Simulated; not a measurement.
# C4N2H3, a composed functional: a self-consistent calculation at fixed positions

Program: an electronic-structure code (development build), plane waves with its own PAW datasets. The system is an isolated atom, molecule or cluster in a periodic box.

## Input

Lengths are in Å, energies in eV and positions fractional. Keys for the starting density, mixing and convergence are left out.

```yaml
crystal:
  lattice:
    - [10.098885, 0.0, 0.0]
    - [0.0, 10.380309, 0.0]
    - [0.0, 0.0, 10.623251]
  atoms:
    - { symbol: C, position: [0.534669857, 0.504065325, 0.438610277] }
    - { symbol: C, position: [0.430166942, 0.413032429, 0.43614279] }
    - { symbol: C, position: [0.362087844, 0.391605644, 0.549101], spin: 1.0 }
    - { symbol: "N", position: [0.388349224, 0.461977861, 0.651577674] }
    - { symbol: "N", position: [0.482601246, 0.54626703, 0.649992117] }
    - { symbol: C, position: [0.559938745, 0.573034109, 0.548727652] }
    - { symbol: H, position: [0.589018946, 0.522275634, 0.348422326] }
    - { symbol: H, position: [0.40596129, 0.354636763, 0.356129925] }
    - { symbol: H, position: [0.637912156, 0.645363237, 0.54504228] }
kpoints:
  mp_grid: { grid: [1, 1, 1], shift: [0.0, 0.0, 0.0] }
magnetization:
  spin_polarized: true
scf:
  occupations: { method: cold, width: 0.0113 }
hamiltonian:
  pseudopotentials: { kind: paw }
  xc: { exchange: r2scan, correlation: pbe }
basis:
  ecutwfc: 500
```

## Result

- Free energy: -1820.0273 eV per cell, -202.2253 eV per atom (its zero depends on the PAW datasets)
- Energy extrapolated to zero smearing: -1820.0273 eV per cell
- Valence electrons: 29
- k-points at the start of the run: 1
- Spin: collinear
- Total spin moment of the cell: about 1.0 μB

Electrons near each atom are the smooth valence density's integral over a sphere (radii in Å: C 1.06, N 1.02, H 0.66). The spheres may overlap, only waves up to 11 Å⁻¹ are summed, and the values aren't ionic charges. The spin moments are the program's own, from other spheres that don't overlap.

| Atom | Electrons | Spin moment, μB |
|---|---|---|
| C 1 | 4.62 | 0.01 |
| C 2 | 4.65 | 0.01 |
| C 3 | 4.43 | 0.30 |
| N 4 | 5.59 | 0.01 |
| N 5 | 5.56 | 0.04 |
| C 6 | 4.79 | -0.01 |
| H 7 | 0.84 | 0.00 |
| H 8 | 0.90 | 0.00 |
| H 9 | 0.87 | 0.00 |

Long-wave Fourier components of the smooth valence density, as its integral over the cell times exp(-iG·r), in electrons:

| h k l | d, Å | Re | Im |
|---|---|---|---|
| 0 0 1 | 10.623 | -21.9 | 6.25 |
| 0 1 0 | 10.380 | -24.9 | -2.20 |
| 1 0 0 | 10.099 | -23.8 | -5.36 |
| 0 1 1 | 7.424 | 17.2 | -3.86 |
| 0 1 -1 | 7.424 | 19.9 | 7.60 |
| 1 0 1 | 7.319 | 20.8 | -1.38 |
| 1 0 -1 | 7.319 | 15.1 | 8.35 |
| 1 1 0 | 7.238 | 16.0 | 5.44 |
| 1 -1 0 | 7.238 | 25.3 | 3.30 |
| 1 1 1 | 5.982 | -12.8 | 0.13 |
| 1 1 -1 | 5.982 | -10.2 | -7.60 |
| 1 -1 1 | 5.982 | -23.6 | 3.39 |
| 1 -1 -1 | 5.982 | -14.9 | -6.91 |
| 0 0 2 | 5.312 | 7.37 | -6.08 |

This state isn't known to be the ground state.
